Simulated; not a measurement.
# NiF6Pt, r2SCAN with spin-orbit coupling: a self-consistent calculation at fixed positions

Program: an electronic-structure code (development build), plane waves with its own PAW datasets. The cell is strained, with displaced atoms. It was generated, and needn't be a real material.

## Input

Lengths are in Å, energies in eV and positions fractional. Keys for the starting density, mixing and convergence are left out.

```yaml
crystal:
  lattice:
    - [4.885014, -0.018525, -0.216583]
    - [-2.45855, 4.381581, 0.005569]
    - [-2.648183, 1.35699, 4.621422]
  atoms:
    - { symbol: Ni, position: [0.499449, 0.494449, 0.51417], spin: 2, spin_axis: [-0.48179, 0.24688, 0.84079] }
    - { symbol: F, position: [0.257845, 0.138742, 0.735929] }
    - { symbol: F, position: [0.865102, 0.370207, 0.739612] }
    - { symbol: F, position: [0.630933, 0.759247, 0.763604] }
    - { symbol: F, position: [0.753666, 0.85998, 0.255894] }
    - { symbol: F, position: [0.132271, 0.635732, 0.258679] }
    - { symbol: F, position: [0.368506, 0.245011, 0.239914] }
    - { symbol: Pt, position: [0.012865, 0.999252, 0.008687] }
kpoints:
  mp_grid: { grid: [5, 4, 4], shift: [0.5, 0.0, 0.5] }
magnetization:
  noncollinear: true
  spin_orbit: true
scf:
  occupations: { method: fermi_dirac }
hamiltonian:
  pseudopotentials: { kind: paw_fr }
  xc: r2scan
basis:
  ecutwfc: 500
```

## Result

- Free energy: -23210.1769 eV per cell, -2901.2721 eV per atom (its zero depends on the PAW datasets)
- Energy extrapolated to zero smearing: -23210.1767 eV per cell
- Valence electrons: 78
- k-points at the start of the run: 80
- Spin: spinor wavefunctions
- Total spin moment of the cell: about (-0.9, 0.5, 1.7) μB

Electrons near each atom are the smooth valence density's integral over a sphere (radii in Å: Ni 1.38, F 0.96, Pt 1.40). The spheres may overlap, only waves up to 11 Å⁻¹ are summed, and the values aren't ionic charges. The spin moments are the program's own, under a smooth weight round each atom that overlaps its neighbours', so an atom can show some of a neighbour's spin and they needn't add up to the total.

| Atom | Electrons | Spin moment (x, y, z), μB |
|---|---|---|
| Ni 1 | 18.19 | -0.81, 0.41, 1.41 |
| F 2 | 6.73 | -0.06, 0.04, 0.11 |
| F 3 | 6.81 | -0.08, 0.04, 0.13 |
| F 4 | 6.84 | -0.05, 0.03, 0.09 |
| F 5 | 6.72 | -0.04, 0.03, 0.06 |
| F 6 | 6.83 | -0.06, 0.03, 0.11 |
| F 7 | 6.88 | -0.04, 0.02, 0.07 |
| Pt 8 | 17.85 | -0.03, 0.04, 0.06 |

Long-wave Fourier components of the smooth valence density, as its integral over the cell times exp(-iG·r), in electrons:

| h k l | d, Å | Re | Im |
|---|---|---|---|
| 0 0 1 | 4.530 | -2.19 | 0.61 |
| 0 1 0 | 4.218 | -1.61 | -0.29 |
| 1 -1 -1 | 4.141 | -0.35 | -0.43 |
| 1 0 0 | 3.933 | -2.35 | -1.01 |
| 1 0 -1 | 3.768 | 31.5 | 1.89 |
| 0 1 1 | 3.597 | 32.4 | -0.96 |
| 1 -1 0 | 3.533 | 31.5 | -2.02 |
| 0 1 -1 | 2.747 | 17.2 | 2.51 |
| 1 -1 -2 | 2.732 | 19.6 | 2.69 |
| 1 0 1 | 2.529 | 15.4 | -2.40 |
| 1 -2 -1 | 2.511 | 8.54 | -0.66 |
| 1 1 0 | 2.488 | 6.98 | 0.12 |
| 2 -1 -1 | 2.435 | 6.64 | 0.27 |
| 1 0 -2 | 2.400 | -1.73 | -1.85 |

This state isn't known to be the ground state.
